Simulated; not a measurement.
# O8Ta2In2, a composed functional: a self-consistent calculation at fixed positions

Program: an electronic-structure code (development build), plane waves with its own PAW datasets. The cell is strained, with displaced atoms. It was generated, and needn't be a real material.

## Input

Lengths are in Å, energies in eV and positions fractional. Keys for the starting density, mixing and convergence are left out.

```yaml
crystal:
  lattice:
    - [4.759244, 0.047142, 0.006634]
    - [0.056364, 5.641712, -0.102951]
    - [-0.119294, -0.093157, 4.998758]
  atoms:
    - { symbol: O, position: [0.23994, 0.116035, 0.594579] }
    - { symbol: O, position: [0.75812, 0.124978, 0.907701] }
    - { symbol: O, position: [0.75833, 0.879187, 0.407098] }
    - { symbol: O, position: [0.234614, 0.882728, 0.096884] }
    - { symbol: O, position: [0.282956, 0.397446, 0.06146] }
    - { symbol: O, position: [0.712877, 0.392717, 0.436027] }
    - { symbol: O, position: [0.717488, 0.602817, 0.937374] }
    - { symbol: O, position: [0.279936, 0.599849, 0.564022] }
    - { symbol: Ta, position: [0.501821, 0.674623, 0.242673] }
    - { symbol: Ta, position: [0.49822, 0.326227, 0.748721] }
    - { symbol: In, position: [0.999178, 0.176521, 0.252508] }
    - { symbol: In, position: [0.002507, 0.817062, 0.744248] }
kpoints:
  mp_grid: { grid: [4, 3, 4], shift: [0.5, 0.5, 0.5] }
magnetization:
  spin_polarized: false
scf:
  occupations: { method: fermi_dirac }
  lower_state_search: "off"
hamiltonian:
  pseudopotentials: { kind: paw }
  xc: { exchange: b88, correlation: lyp }
basis:
  ecutwfc: 420
```

## Result

- Free energy: -35702.1225 eV per cell, -2975.1769 eV per atom (its zero depends on the PAW datasets)
- Energy extrapolated to zero smearing: -35702.1225 eV per cell
- Valence electrons: 100
- k-points at the start of the run: 24
- Spin: not polarised

Electrons near each atom are the smooth valence density's integral over a sphere (radii in Å: O 0.95, Ta 1.40, In 1.40). The spheres may overlap, only waves up to 11 Å⁻¹ are summed, and the values aren't ionic charges.

| Atom | Electrons |
|---|---|
| O 1 | 5.86 |
| O 2 | 5.87 |
| O 3 | 5.86 |
| O 4 | 5.87 |
| O 5 | 5.88 |
| O 6 | 5.88 |
| O 7 | 5.89 |
| O 8 | 5.88 |
| Ta 9 | 12.27 |
| Ta 10 | 12.35 |
| In 11 | 11.89 |
| In 12 | 11.88 |

Long-wave Fourier components of the smooth valence density, as the integral over the cell of the density times exp(-iG·r), in electrons:

| h k l | d, Å | Re | Im |
|---|---|---|---|
| 0 1 0 | 5.638 | -1.71 | -0.08 |
| 0 0 1 | 4.996 | -0.16 | -0.03 |
| 1 0 0 | 4.757 | -1.79 | -0.15 |
| 0 1 -1 | 3.809 | -1.79 | 0.60 |
| 0 1 1 | 3.673 | 0.67 | -0.47 |
| 1 1 0 | 3.671 | 19.0 | 0.33 |
| 1 -1 0 | 3.602 | 18.4 | -0.53 |
| 1 0 -1 | 3.484 | -1.00 | 0.14 |
| 1 0 1 | 3.408 | -0.13 | 0.07 |
| 1 1 -1 | 3.017 | 24.2 | -0.29 |
| 1 -1 1 | 2.932 | 22.7 | -0.10 |
| 1 -1 -1 | 2.913 | -23.3 | 0.71 |
| 1 1 1 | 2.902 | -22.5 | -0.88 |
| 0 2 0 | 2.819 | -10.2 | -0.22 |

This state isn't known to be the ground state.
